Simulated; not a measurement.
# Rb2Pa2F12, PBE: a self-consistent calculation at fixed positions

Program: an electronic-structure code (development build), plane waves with its own PAW datasets. The cell is disordered. It was generated, and needn't be a real material.

## Input

Lengths are in Å, energies in eV and positions fractional. Keys for the starting density, mixing and convergence are left out.

```yaml
crystal:
  lattice:
    - [6.302745, -0.068367, -0.168447]
    - [0.802367, 6.462433, 0.971713]
    - [-0.719679, 1.011682, 7.274919]
  atoms:
    - { symbol: Rb, position: [0.801418, 0.808668, 0.453086] }
    - { symbol: Rb, position: [0.175616, 0.403344, 0.890644] }
    - { symbol: Pa, position: [0.675716, 0.375718, 0.217901] }
    - { symbol: Pa, position: [0.265808, 0.837187, 0.167246] }
    - { symbol: F, position: [0.471447, 0.710238, 0.910873] }
    - { symbol: F, position: [0.503391, 0.162414, 0.523656] }
    - { symbol: F, position: [0.811513, 0.253311, 0.72093] }
    - { symbol: F, position: [0.989628, 0.585049, 0.216061] }
    - { symbol: F, position: [0.741803, 0.756003, 0.98712] }
    - { symbol: F, position: [0.303469, 0.728514, 0.562557] }
    - { symbol: F, position: [0.542391, 0.163356, 0.768704] }
    - { symbol: F, position: [0.071761, 0.418184, 0.499661] }
    - { symbol: F, position: [0.535792, 0.415244, 0.573736] }
    - { symbol: F, position: [0.593833, 0.596762, 0.755253] }
    - { symbol: F, position: [0.289739, 0.155428, 0.340213] }
    - { symbol: F, position: [0.924824, 0.799437, 0.829444] }
kpoints:
  mp_grid: { grid: [3, 3, 3], shift: [0.5, 0.0, 0.0] }
magnetization:
  spin_polarized: false
scf:
  occupations: { method: fermi_dirac }
  lower_state_search: "off"
hamiltonian:
  pseudopotentials: { kind: paw }
  xc: pbe
basis:
  ecutwfc: 420
```

## Result

- Free energy: -43509.5971 eV per cell, -2719.3498 eV per atom (its zero depends on the PAW datasets)
- Energy extrapolated to zero smearing: -43509.1017 eV per cell
- Valence electrons: 128
- k-points at the start of the run: 14
- Spin: not polarised

Electrons near each atom are the smooth valence density's integral over a sphere (radii in Å: Rb 1.40, Pa 1.40, F 0.96). The spheres may overlap, only waves up to 11 Å⁻¹ are summed, and the values aren't ionic charges.

| Atom | Electrons |
|---|---|
| Rb 1 | 7.47 |
| Rb 2 | 7.46 |
| Pa 3 | 9.44 |
| Pa 4 | 9.43 |
| F 5 | 6.60 |
| F 6 | 6.54 |
| F 7 | 6.51 |
| F 8 | 6.66 |
| F 9 | 6.57 |
| F 10 | 6.57 |
| F 11 | 6.51 |
| F 12 | 6.57 |
| F 13 | 6.50 |
| F 14 | 6.53 |
| F 15 | 6.57 |
| F 16 | 6.57 |

Long-wave Fourier components of the smooth valence density, as the integral over the cell of the density times exp(-iG·r), in electrons:

| h k l | d, Å | Re | Im |
|---|---|---|---|
| 0 0 1 | 7.017 | -7.00 | 8.45 |
| 0 1 0 | 6.274 | -17.8 | 7.26 |
| 1 0 0 | 6.187 | -14.4 | 5.72 |
| 0 1 1 | 5.526 | 1.76 | 15.3 |
| 1 0 -1 | 5.062 | 16.4 | 14.9 |
| 1 1 0 | 4.771 | -3.64 | 4.01 |
| 1 0 1 | 4.310 | -6.44 | -6.58 |
| 0 1 -1 | 4.128 | -1.51 | 20.4 |
| 1 1 1 | 4.128 | -7.62 | -0.86 |
| 1 -1 -1 | 4.115 | 21.6 | -0.95 |
| 1 -1 0 | 4.113 | -4.12 | -12.7 |
| 1 1 -1 | 3.785 | 5.40 | -16.0 |
| 0 1 2 | 3.520 | -1.77 | 16.2 |
| 0 0 2 | 3.509 | -4.04 | 3.24 |

This state isn't known to be the ground state.
